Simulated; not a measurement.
# Se4Tl8, r2SCAN: a self-consistent calculation at fixed positions

Program: an electronic-structure code (development build), plane waves with its own PAW datasets. The cell is a slab in vacuum. It was generated, and needn't be a real material.

## Input

Lengths are in Å, energies in eV and positions fractional. Keys for the starting density, mixing and convergence are left out.

```yaml
crystal:
  lattice:
    - [8.9604, 0.0, 0.0]
    - [0.009986, 4.662671, 0.0]
    - [0.0, 0.0, 20.361844]
  atoms:
    - { symbol: Se, position: [0.133695, 0.650734, 0.149165] }
    - { symbol: Se, position: [0.6448, 0.233794, 0.084377] }
    - { symbol: Se, position: [0.397799, 0.680889, 0.340034] }
    - { symbol: Se, position: [0.910741, 0.206584, 0.287648] }
    - { symbol: Tl, position: [0.100691, 0.680067, 0.286339] }
    - { symbol: Tl, position: [0.624879, 0.315487, 0.33982] }
    - { symbol: Tl, position: [0.489257, 0.739054, 0.094871] }
    - { symbol: Tl, position: [0.955451, 0.236867, 0.146747] }
    - { symbol: Tl, position: [0.713493, 0.73062, 0.233848] }
    - { symbol: Tl, position: [0.201925, 0.264984, 0.04522] }
    - { symbol: Tl, position: [0.83912, 0.707331, 0.033127] }
    - { symbol: Tl, position: [0.365549, 0.203584, 0.20842] }
kpoints:
  mp_grid: { grid: [2, 4, 1], shift: [0.0, 0.0, 0.0] }
magnetization:
  spin_polarized: false
scf:
  occupations: { method: fermi_dirac }
  lower_state_search: "off"
hamiltonian:
  pseudopotentials: { kind: paw }
  xc: r2scan
basis:
  ecutwfc: 500
```

## Result

- Free energy: -113581.4441 eV per cell, -9465.1203 eV per atom (its zero depends on the PAW datasets)
- Energy extrapolated to zero smearing: -113581.3800 eV per cell
- Valence electrons: 168
- k-points at the start of the run: 6
- Spin: not polarised

Electrons near each atom are the smooth valence density's integral over a sphere (radii in Å: Se 1.40, Tl 1.40). The spheres may overlap, only waves up to 11 Å⁻¹ are summed, and the values aren't ionic charges.

| Atom | Electrons |
|---|---|
| Se 1 | 15.13 |
| Se 2 | 15.03 |
| Se 3 | 14.90 |
| Se 4 | 15.00 |
| Tl 5 | 11.27 |
| Tl 6 | 11.29 |
| Tl 7 | 11.31 |
| Tl 8 | 11.40 |
| Tl 9 | 11.23 |
| Tl 10 | 11.20 |
| Tl 11 | 11.19 |
| Tl 12 | 11.18 |

Long-wave Fourier components of the smooth valence density, as its integral over the cell times exp(-iG·r), in electrons:

| h k l | d, Å | Re | Im |
|---|---|---|---|
| 0 0 1 | 20.362 | 48.7 | -121 |
| 0 0 2 | 10.181 | -33.3 | -33.8 |
| 1 0 0 | 8.960 | 1.43 | 4.83 |
| 1 0 1 | 8.201 | 9.33 | 0.67 |
| 1 0 -1 | 8.201 | 6.80 | 5.35 |
| 0 0 3 | 6.787 | 20.6 | -14.5 |
| 1 0 2 | 6.726 | -9.67 | -6.28 |
| 1 0 -2 | 6.726 | -6.37 | 13.1 |
| 1 0 3 | 5.410 | -8.67 | 27.3 |
| 1 0 -3 | 5.410 | -9.61 | -7.09 |
| 0 0 4 | 5.090 | -10.2 | -47.4 |
| 0 1 0 | 4.663 | -18.1 | -3.33 |
| 0 1 1 | 4.545 | -2.68 | 7.70 |
| 0 1 -1 | 4.545 | 0.51 | -18.3 |

This state isn't known to be the ground state.
